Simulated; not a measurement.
# Rh4Ge4Sm2, PBE +U: a self-consistent calculation at fixed positions

Program: an electronic-structure code (development build), plane waves with its own PAW datasets. The cell matches entry 1537994 of the Crystallography Open Database, at 1.026 times its volume per atom.

## Input

Lengths are in Å, energies in eV and positions fractional. Keys for the starting density, mixing and convergence are left out.

```yaml
crystal:
  lattice:
    - [-2.08101921, 2.08101921, 5.23028821]
    - [2.08101921, -2.08101921, 5.23028821]
    - [4.16203841, 4.16203841, -10.46057642]
  atoms:
    - { symbol: Rh, position: [0.75, 0.25, 0.25], spin: 1.0 }
    - { symbol: Rh, position: [0.75, 0.25, 0.75], spin: 1.0 }
    - { symbol: Rh, position: [0.25, 0.75, 0.25], spin: 1.0 }
    - { symbol: Rh, position: [0.25, 0.75, 0.75], spin: 1.0 }
    - { symbol: Ge, position: [0.375, 0.375, 0.0] }
    - { symbol: Ge, position: [0.375, 0.375, 0.5] }
    - { symbol: Ge, position: [0.625, 0.625, 0.0] }
    - { symbol: Ge, position: [0.625, 0.625, 0.5] }
    - { symbol: Sm, position: [0.0, 0.0, 0.0], spin: 5.0 }
    - { symbol: Sm, position: [0.0, 0.0, 0.5], spin: 5.0 }
kpoints:
  mp_grid: { grid: [5, 5, 3], shift: [0.0, 0.0, 0.5] }
magnetization:
  spin_polarized: true
scf:
  occupations: { method: fermi_dirac }
hamiltonian:
  pseudopotentials: { kind: paw }
  xc: pbe
  hubbard: { projectors: atomic, sites: [{ species: Sm, l: f, u_eff: 6.87 }] }
basis:
  ecutwfc: 420
```

## Result

- Free energy: -59287.2377 eV per cell, -5928.7238 eV per atom (its zero depends on the PAW datasets)
- Energy extrapolated to zero smearing: -59287.1716 eV per cell
- Valence electrons: 156
- k-points at the start of the run: 38 (the crystal's symmetry wasn't imposed)
- Spin: collinear
- Total spin moment of the cell: about 12.2 μB

Electrons near each atom are the smooth valence density's integral over a sphere (radii in Å: Rh 1.40, Ge 1.40, Sm 1.40). The spheres may overlap, only waves up to 11 Å⁻¹ are summed, and the values aren't ionic charges. The spin moments are the program's own, from other spheres that don't overlap.

| Atom | Electrons | Spin moment, μB |
|---|---|---|
| Rh 1 | 16.47 | -0.01 |
| Rh 2 | 16.47 | -0.01 |
| Rh 3 | 16.47 | -0.01 |
| Rh 4 | 16.47 | -0.01 |
| Ge 5 | 13.39 | -0.01 |
| Ge 6 | 13.39 | -0.01 |
| Ge 7 | 13.39 | -0.01 |
| Ge 8 | 13.39 | -0.01 |
| Sm 9 | 13.89 | 5.88 |
| Sm 10 | 13.89 | 5.88 |

Long-wave Fourier components of the smooth valence density, as its integral over the cell times exp(-iG·r), in electrons:

| h k l | d, Å | Re | Im |
|---|---|---|---|
| 1 1 -2 | 5.230 | -32.5 | 0.00 |
| 0 1 -2 | 3.867 | -9.32 | 0.00 |
| 1 0 -2 | 3.867 | -9.32 | 0.00 |
| 0 1 0 | 3.867 | -9.32 | 0.00 |
| 1 0 0 | 3.867 | -9.32 | 0.00 |
| 1 -1 0 | 2.943 | 13.4 | 0.00 |
| 0 0 2 | 2.943 | 13.4 | 0.00 |
| 1 2 -4 | 2.673 | 41.2 | 0.00 |
| 1 2 -2 | 2.673 | 41.2 | 0.00 |
| 2 1 -4 | 2.673 | 41.2 | 0.00 |
| 2 1 -2 | 2.673 | 41.2 | 0.00 |
| 2 2 -4 | 2.615 | 17.0 | 0.00 |
| 0 2 -2 | 2.565 | 51.9 | 0.00 |
| 2 0 -2 | 2.565 | 51.9 | 0.00 |

This state isn't known to be the ground state. An open f shell has many self-consistent states, and a run often ends in a higher one.
